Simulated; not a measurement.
# Ge4Sn2, PBE: a self-consistent calculation at fixed positions

Program: an electronic-structure code (development build), plane waves with its own PAW datasets. The cell is a known structure type with other elements put in, then strained and with its atoms displaced. It was generated, and needn't be a real material.

## Input

Lengths are in Å, energies in eV and positions fractional. Keys for the starting density, mixing and convergence are left out.

```yaml
crystal:
  lattice:
    - [2.349831, 4.076041, 0.009902]
    - [-2.340723, 4.070782, 0.006367]
    - [0.004392, 0.01167, 5.848468]
  atoms:
    - { symbol: Ge, position: [0.336565, 0.335772, 0.747868] }
    - { symbol: Ge, position: [0.661973, 0.672216, 0.236872] }
    - { symbol: Ge, position: [0.995805, 0.999327, 0.992813] }
    - { symbol: Ge, position: [0.005251, 0.985524, 0.510618] }
    - { symbol: Sn, position: [0.334079, 0.330427, 0.260021] }
    - { symbol: Sn, position: [0.671601, 0.671171, 0.745934] }
kpoints:
  mp_grid: { grid: [5, 5, 3], shift: [0.0, 0.0, 0.0] }
magnetization:
  spin_polarized: false
scf:
  occupations: { method: fermi_dirac }
  lower_state_search: "off"
hamiltonian:
  pseudopotentials: { kind: paw }
  xc: pbe
basis:
  ecutwfc: 420
```

## Result

- Free energy: -29225.5111 eV per cell, -4870.9185 eV per atom (its zero depends on the PAW datasets)
- Energy extrapolated to zero smearing: -29225.4494 eV per cell
- Valence electrons: 84
- k-points at the start of the run: 38
- Spin: not polarised

Electrons near each atom are the smooth valence density's integral over a sphere (radii in Å: Ge 1.40, Sn 1.40). The spheres may overlap, only waves up to 11 Å⁻¹ are summed, and the values aren't ionic charges.

| Atom | Electrons |
|---|---|
| Ge 1 | 12.95 |
| Ge 2 | 12.95 |
| Ge 3 | 12.72 |
| Ge 4 | 12.76 |
| Sn 5 | 12.37 |
| Sn 6 | 12.36 |

Long-wave Fourier components of the smooth valence density, as its integral over the cell times exp(-iG·r), in electrons:

| h k l | d, Å | Re | Im |
|---|---|---|---|
| 0 0 1 | 5.848 | -0.17 | 1.45 |
| 1 1 0 | 4.073 | 0.64 | 1.45 |
| 1 0 0 | 4.069 | 0.74 | 0.05 |
| 0 1 0 | 4.061 | 1.55 | 1.38 |
| 1 1 1 | 3.349 | -2.81 | -0.29 |
| 1 0 1 | 3.345 | 2.01 | 3.21 |
| 0 1 1 | 3.337 | 2.29 | 1.02 |
| 1 1 -1 | 3.336 | 2.97 | -2.57 |
| 1 0 -1 | 3.335 | -1.96 | 0.26 |
| 0 1 -1 | 3.335 | -2.08 | -0.48 |
| 0 0 2 | 2.924 | -15.8 | -1.63 |
| 1 1 2 | 2.380 | 29.4 | 0.56 |
| 1 0 2 | 2.378 | 33.2 | 0.16 |
| 0 1 2 | 2.374 | 32.7 | 0.77 |

This state isn't known to be the ground state.
